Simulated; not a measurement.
# Pd4Sb4Te4, PBE: a self-consistent calculation at fixed positions

Program: an electronic-structure code (development build), plane waves with its own PAW datasets. The cell is a slab in vacuum. It was generated, and needn't be a real material.

## Input

Lengths are in Å, energies in eV and positions fractional. Keys for the starting density, mixing and convergence are left out.

```yaml
crystal:
  lattice:
    - [6.433865, 0.0, 0.0]
    - [-0.135231, -6.537961, 0.0]
    - [0.0, 0.0, 14.907339]
  atoms:
    - { symbol: Pd, position: [0.936203, 0.989095, 0.343198] }
    - { symbol: Pd, position: [0.488857, 0.99133, 0.112842] }
    - { symbol: Pd, position: [0.986304, 0.501688, 0.117837] }
    - { symbol: Pd, position: [0.46531, 0.519251, 0.33953] }
    - { symbol: Sb, position: [0.597689, 0.634058, 0.169044] }
    - { symbol: Sb, position: [0.080869, 0.37869, 0.269152] }
    - { symbol: Sb, position: [0.322322, 0.895308, 0.395432] }
    - { symbol: Sb, position: [0.854336, 0.141137, 0.046571] }
    - { symbol: Te, position: [0.361765, 0.368691, 0.048876] }
    - { symbol: Te, position: [0.819656, 0.646518, 0.392238] }
    - { symbol: Te, position: [0.57645, 0.146262, 0.28287] }
    - { symbol: Te, position: [0.105746, 0.884333, 0.167517] }
kpoints:
  mp_grid: { grid: [3, 3, 1], shift: [0.5, 0.0, 0.0] }
magnetization:
  spin_polarized: false
scf:
  occupations: { method: fermi_dirac }
  lower_state_search: "off"
hamiltonian:
  pseudopotentials: { kind: paw }
  xc: pbe
basis:
  ecutwfc: 420
```

## Result

- Free energy: -81750.1974 eV per cell, -6812.5164 eV per atom (its zero depends on the PAW datasets)
- Energy extrapolated to zero smearing: -81750.0689 eV per cell
- Valence electrons: 196
- k-points at the start of the run: 5
- Spin: not polarised

Electrons near each atom are the smooth valence density's integral over a sphere (radii in Å: Pd 1.40, Sb 1.40, Te 1.40). The spheres may overlap, only waves up to 11 Å⁻¹ are summed, and the values aren't ionic charges.

| Atom | Electrons |
|---|---|
| Pd 1 | 17.36 |
| Pd 2 | 17.34 |
| Pd 3 | 17.39 |
| Pd 4 | 17.33 |
| Sb 5 | 13.02 |
| Sb 6 | 13.03 |
| Sb 7 | 12.99 |
| Sb 8 | 12.97 |
| Te 9 | 14.04 |
| Te 10 | 14.17 |
| Te 11 | 14.10 |
| Te 12 | 14.07 |

Long-wave Fourier components of the smooth valence density, as the integral over the cell of the density times exp(-iG·r), in electrons:

| h k l | d, Å | Re | Im |
|---|---|---|---|
| 0 0 1 | 14.907 | 22.2 | -137 |
| 0 0 2 | 7.454 | -20.8 | -6.18 |
| 0 1 0 | 6.538 | 1.48 | 1.77 |
| 1 0 0 | 6.433 | -2.46 | 2.71 |
| 0 1 1 | 5.987 | 3.38 | -22.5 |
| 0 1 -1 | 5.987 | -8.11 | -21.7 |
| 1 0 1 | 5.906 | 2.25 | -2.11 |
| 1 0 -1 | 5.906 | -1.99 | -4.77 |
| 0 0 3 | 4.969 | 25.4 | -49.1 |
| 0 1 2 | 4.915 | -6.22 | -1.65 |
| 0 1 -2 | 4.915 | 10.4 | -6.60 |
| 1 0 2 | 4.870 | -6.01 | -2.64 |
| 1 0 -2 | 4.870 | 4.81 | 1.40 |
| 1 -1 0 | 4.633 | 2.40 | 0.07 |

This state isn't known to be the ground state.
